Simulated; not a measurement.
# O6Ba2SbBi, PBE with spin-orbit coupling: a self-consistent calculation at fixed positions

Program: an electronic-structure code (development build), plane waves with its own PAW datasets. The cell matches entry 1526056 of the Crystallography Open Database, at 1.047 times its volume per atom.

## Input

Lengths are in Å, energies in eV and positions fractional. Keys for the starting density, mixing and convergence are left out.

```yaml
crystal:
  lattice:
    - [6.13633, 0.0, 0.0]
    - [3.051642, 5.323721, 0.0]
    - [3.051642, 1.768196, 5.021505]
  atoms:
    - { symbol: O, position: [0.2319, 0.2984, 0.7271] }
    - { symbol: O, position: [0.7271, 0.2319, 0.2984] }
    - { symbol: O, position: [0.2984, 0.7271, 0.2319] }
    - { symbol: O, position: [0.7681, 0.7016, 0.2729] }
    - { symbol: O, position: [0.2729, 0.7681, 0.7016] }
    - { symbol: O, position: [0.7016, 0.2729, 0.7681] }
    - { symbol: Ba, position: [0.2566, 0.2566, 0.2566] }
    - { symbol: Ba, position: [0.7434, 0.7434, 0.7434] }
    - { symbol: Sb, position: [0.5, 0.5, 0.5] }
    - { symbol: Bi, position: [0.0, 0.0, 0.0] }
kpoints:
  mp_grid: { grid: [4, 4, 4], shift: [0.0, 0.0, 0.0] }
magnetization:
  noncollinear: true
  spin_orbit: true
scf:
  occupations: { method: fermi_dirac, width: 0.0238 }
hamiltonian:
  pseudopotentials: { kind: paw_fr }
  xc: pbe
basis:
  ecutwfc: 420
```

## Result

- Free energy: -34243.1878 eV per cell, -3424.3188 eV per atom (its zero depends on the PAW datasets)
- Energy extrapolated to zero smearing: -34243.1878 eV per cell
- Valence electrons: 86
- k-points at the start of the run: 14
- Spin: spinor wavefunctions, with every site's spin moment under 0.01 μB

Electrons near each atom are the smooth valence density's integral over a sphere (radii in Å: O 0.95, Ba 1.40, Sb 1.40, Bi 1.40). The spheres may overlap, only waves up to 11 Å⁻¹ are summed, and the values aren't ionic charges.

| Atom | Electrons |
|---|---|
| O 1 | 5.65 |
| O 2 | 5.65 |
| O 3 | 5.65 |
| O 4 | 5.65 |
| O 5 | 5.65 |
| O 6 | 5.65 |
| Ba 7 | 7.34 |
| Ba 8 | 7.34 |
| Sb 9 | 13.57 |
| Bi 10 | 12.74 |

Long-wave Fourier components of the smooth valence density, as its integral over the cell times exp(-iG·r), in electrons:

| h k l | d, Å | Re | Im |
|---|---|---|---|
| 0 1 0 | 5.021 | -4.58 | 0.00 |
| 0 0 1 | 5.021 | -4.58 | 0.00 |
| 1 0 0 | 5.021 | -4.58 | 0.00 |
| 1 1 1 | 5.003 | -0.32 | 0.00 |
| 1 0 1 | 4.345 | 20.6 | 0.00 |
| 1 1 0 | 4.345 | 20.6 | 0.00 |
| 0 1 1 | 4.345 | 20.6 | 0.00 |
| 0 1 -1 | 3.076 | 14.9 | 0.00 |
| 1 -1 0 | 3.076 | 14.9 | 0.00 |
| 1 0 -1 | 3.076 | 14.9 | 0.00 |
| 2 1 1 | 3.068 | 15.2 | 0.00 |
| 1 1 2 | 3.068 | 15.2 | 0.00 |
| 1 2 1 | 3.068 | 15.2 | 0.00 |
| 1 -1 1 | 2.623 | -0.68 | 0.00 |

This state isn't known to be the ground state.
